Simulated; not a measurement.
# K2O8Pb2, r2SCAN: a self-consistent calculation at fixed positions

Program: an electronic-structure code (development build), plane waves with its own PAW datasets. The cell is a known structure type with other elements put in, then strained and with its atoms displaced. It was generated, and needn't be a real material.

## Input

Lengths are in Å, energies in eV and positions fractional. Keys for the starting density, mixing and convergence are left out.

```yaml
crystal:
  lattice:
    - [-0.015943, 5.906836, 0.129104]
    - [5.98152, -0.015943, -0.058365]
    - [3.04815, 2.800865, -6.722415]
  atoms:
    - { symbol: K, position: [0.895618, 0.61352, 0.739704] }
    - { symbol: K, position: [0.114932, 0.364039, 0.2456] }
    - { symbol: O, position: [0.230575, 0.324648, 0.595737] }
    - { symbol: O, position: [0.788341, 0.164739, 0.103773] }
    - { symbol: O, position: [0.69669, 0.087447, 0.600397] }
    - { symbol: O, position: [0.586576, 0.737075, 0.076226] }
    - { symbol: O, position: [0.750741, 0.656896, 0.399227] }
    - { symbol: O, position: [0.205253, 0.807737, 0.918168] }
    - { symbol: O, position: [0.339754, 0.934231, 0.379584] }
    - { symbol: O, position: [0.407436, 0.290139, 0.916791] }
    - { symbol: Pb, position: [0.385952, 0.115579, 0.757204] }
    - { symbol: Pb, position: [0.613287, 0.836402, 0.25457] }
kpoints:
  mp_grid: { grid: [4, 4, 3], shift: [0.5, 0.0, 0.5] }
magnetization:
  spin_polarized: false
scf:
  occupations: { method: fermi_dirac }
  lower_state_search: "off"
hamiltonian:
  pseudopotentials: { kind: paw }
  xc: r2scan
total_charge: -2
basis:
  ecutwfc: 500
```

## Result

- Free energy: -31444.6390 eV per cell, -2620.3866 eV per atom (its zero depends on the PAW datasets)
- Energy extrapolated to zero smearing: -31444.3700 eV per cell
- Valence electrons: 96
- k-points at the start of the run: 24
- Spin: not polarised

Electrons near each atom are the smooth valence density's integral over a sphere (radii in Å: K 1.40, O 0.95, Pb 1.40). The spheres may overlap, only waves up to 11 Å⁻¹ are summed, and the values aren't ionic charges.

| Atom | Electrons |
|---|---|
| K 1 | 7.82 |
| K 2 | 7.83 |
| O 3 | 5.64 |
| O 4 | 5.60 |
| O 5 | 5.63 |
| O 6 | 5.72 |
| O 7 | 5.89 |
| O 8 | 5.68 |
| O 9 | 5.68 |
| O 10 | 5.57 |
| Pb 11 | 13.20 |
| Pb 12 | 14.12 |

Long-wave Fourier components of the smooth valence density, as its integral over the cell times exp(-iG·r), in electrons:

| h k l | d, Å | Re | Im |
|---|---|---|---|
| 0 0 1 | 6.752 | 1.39 | -1.15 |
| 0 1 1 | 5.508 | 15.1 | 1.35 |
| 1 0 0 | 5.496 | -16.3 | 0.04 |
| 0 1 0 | 5.430 | 11.0 | 0.87 |
| 1 0 1 | 5.325 | 10.9 | -0.69 |
| 1 -1 0 | 4.211 | -1.52 | 1.73 |
| 1 1 1 | 4.191 | -4.71 | 1.78 |
| 1 0 -1 | 3.656 | -14.8 | -3.21 |
| 1 -1 -1 | 3.647 | -30.0 | 2.81 |
| 0 1 2 | 3.630 | -14.3 | -0.41 |
| 1 1 0 | 3.589 | -30.9 | -2.80 |
| 0 1 -1 | 3.564 | -12.7 | 0.99 |
| 1 1 2 | 3.534 | 34.9 | 2.48 |
| 1 0 2 | 3.507 | 12.9 | -3.29 |

This state isn't known to be the ground state.
